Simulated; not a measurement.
# F6NaBiRb2, PBEsol: a self-consistent calculation at fixed positions

Program: an electronic-structure code (development build), plane waves with its own PAW datasets. The cell is a known structure type with other elements put in, then strained and with its atoms displaced. It was generated, and needn't be a real material.

## Input

Lengths are in Å, energies in eV and positions fractional. Keys for the starting density, mixing and convergence are left out.

```yaml
crystal:
  lattice:
    - [0.0, 4.472769, 4.472771]
    - [4.472772, -2.0e-05, 4.47279]
    - [4.472774, 4.47279, -2.2e-05]
  atoms:
    - { symbol: F, position: [0.756658, 0.232376, 0.240924] }
    - { symbol: F, position: [0.23482, 0.766569, 0.23052] }
    - { symbol: F, position: [0.230837, 0.762147, 0.766349] }
    - { symbol: F, position: [0.748809, 0.237745, 0.759983] }
    - { symbol: F, position: [0.250642, 0.239152, 0.755096] }
    - { symbol: F, position: [0.773947, 0.764655, 0.232855] }
    - { symbol: Na, position: [0.496025, 0.506852, 0.49888] }
    - { symbol: Bi, position: [0.999179, 0.998982, 0.001061] }
    - { symbol: Rb, position: [0.234932, 0.247458, 0.269145] }
    - { symbol: Rb, position: [0.756745, 0.744518, 0.754101] }
kpoints:
  mp_grid: { grid: [4, 4, 4], shift: [0.0, 0.0, 0.0] }
magnetization:
  spin_polarized: false
scf:
  occupations: { method: fermi_dirac }
  lower_state_search: "off"
hamiltonian:
  pseudopotentials: { kind: paw }
  xc: pbesol
basis:
  ecutwfc: 420
```

## Result

- Free energy: -24963.2463 eV per cell, -2496.3246 eV per atom (its zero depends on the PAW datasets)
- Energy extrapolated to zero smearing: -24963.2463 eV per cell
- Valence electrons: 84
- k-points at the start of the run: 36
- Spin: not polarised

Electrons near each atom are the smooth valence density's integral over a sphere (radii in Å: F 0.96, Na 1.40, Bi 1.40, Rb 1.40). The spheres may overlap, only waves up to 11 Å⁻¹ are summed, and the values aren't ionic charges.

| Atom | Electrons |
|---|---|
| F 1 | 6.71 |
| F 2 | 6.72 |
| F 3 | 6.72 |
| F 4 | 6.70 |
| F 5 | 6.70 |
| F 6 | 6.73 |
| Na 7 | 8.36 |
| Bi 8 | 13.09 |
| Rb 9 | 7.44 |
| Rb 10 | 7.44 |

Long-wave Fourier components of the smooth valence density, as its integral over the cell times exp(-iG·r), in electrons:

| h k l | d, Å | Re | Im |
|---|---|---|---|
| 0 0 1 | 5.165 | 6.19 | 0.06 |
| 0 1 0 | 5.165 | 6.99 | 0.29 |
| 1 0 0 | 5.165 | 7.13 | -0.12 |
| 1 1 1 | 5.165 | 6.38 | 0.15 |
| 1 1 0 | 4.473 | 19.1 | 1.70 |
| 1 0 1 | 4.473 | 19.1 | -0.52 |
| 0 1 1 | 4.473 | 19.2 | 0.92 |
| 0 1 -1 | 3.163 | 12.9 | 2.11 |
| 1 0 -1 | 3.163 | 12.9 | 1.92 |
| 1 1 2 | 3.163 | 12.9 | -2.25 |
| 1 2 1 | 3.163 | 13.0 | 0.49 |
| 1 -1 0 | 3.163 | 12.9 | -1.25 |
| 2 1 1 | 3.163 | 12.9 | 1.14 |
| 1 1 -1 | 2.697 | 1.27 | 0.70 |

This state isn't known to be the ground state.
